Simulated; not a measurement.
# Cd2Cu2F8, r2SCAN with spin-orbit coupling: a self-consistent calculation at fixed positions

Program: an electronic-structure code (development build), plane waves with its own PAW datasets. The cell is strained, with displaced atoms. It was generated, and needn't be a real material.

## Input

Lengths are in Å, energies in eV and positions fractional. Keys for the starting density, mixing and convergence are left out.

```yaml
crystal:
  lattice:
    - [-0.141635, 5.237308, 0.057904]
    - [5.173583, -0.141635, -0.110789]
    - [2.62327, 2.491758, -5.069122]
  atoms:
    - { symbol: Cd, position: [0.258748, 0.247418, 0.494448] }
    - { symbol: Cd, position: [0.739724, 0.749324, 0.503421] }
    - { symbol: Cu, position: [0.513836, 0.981378, 0.002307] }
    - { symbol: Cu, position: [0.999248, 0.50696, 0.997043] }
    - { symbol: F, position: [0.798697, 0.304913, 0.74959] }
    - { symbol: F, position: [0.309916, 0.468344, 0.741765] }
    - { symbol: F, position: [0.438075, 0.96496, 0.743214] }
    - { symbol: F, position: [0.924414, 0.795575, 0.756965] }
    - { symbol: F, position: [0.678491, 0.560027, 0.255791] }
    - { symbol: F, position: [0.20599, 0.681271, 0.254249] }
    - { symbol: F, position: [0.053903, 0.180926, 0.253916] }
    - { symbol: F, position: [0.563523, 0.055913, 0.247943] }
kpoints:
  mp_grid: { grid: [4, 4, 4], shift: [0.0, 0.5, 0.0] }
magnetization:
  noncollinear: true
  spin_orbit: true
scf:
  occupations: { method: fermi_dirac, width: 0.0282 }
hamiltonian:
  pseudopotentials: { kind: paw_fr }
  xc: r2scan
basis:
  ecutwfc: 500
```

## Result

- Free energy: -36257.9932 eV per cell, -3021.4994 eV per atom (its zero depends on the PAW datasets)
- Energy extrapolated to zero smearing: -36257.9741 eV per cell
- Valence electrons: 134
- k-points at the start of the run: 32
- Spin: spinor wavefunctions, with every site's spin moment under 0.01 μB

Electrons near each atom are the smooth valence density's integral over a sphere (radii in Å: Cd 1.40, Cu 1.40, F 0.96). The spheres may overlap, only waves up to 11 Å⁻¹ are summed, and the values aren't ionic charges.

| Atom | Electrons |
|---|---|
| Cd 1 | 18.66 |
| Cd 2 | 18.69 |
| Cu 3 | 19.78 |
| Cu 4 | 19.19 |
| F 5 | 6.78 |
| F 6 | 6.76 |
| F 7 | 6.77 |
| F 8 | 6.80 |
| F 9 | 6.76 |
| F 10 | 6.79 |
| F 11 | 6.76 |
| F 12 | 6.77 |

Long-wave Fourier components of the smooth valence density, as its integral over the cell times exp(-iG·r), in electrons:

| h k l | d, Å | Re | Im |
|---|---|---|---|
| 0 0 1 | 5.038 | -0.91 | -0.17 |
| 1 0 0 | 4.682 | -3.44 | 2.12 |
| 0 1 1 | 4.676 | -0.87 | 1.77 |
| 1 0 1 | 4.604 | 0.92 | 2.85 |
| 0 1 0 | 4.520 | -0.26 | 3.03 |
| 1 -1 0 | 3.778 | -8.57 | 3.15 |
| 1 1 1 | 3.580 | -9.92 | -0.22 |
| 1 -1 -1 | 3.091 | -58.0 | 3.37 |
| 1 -1 1 | 2.959 | -53.0 | 0.65 |
| 1 1 2 | 2.939 | -55.6 | -0.87 |
| 1 1 0 | 2.898 | -53.8 | 0.42 |
| 0 1 2 | 2.871 | 1.10 | 0.79 |
| 1 0 -1 | 2.853 | 3.30 | 1.08 |
| 1 0 2 | 2.800 | 0.50 | 2.98 |

A later search on this cell and these settings reached a state 98 meV per atom lower, so the state above isn't the ground state.
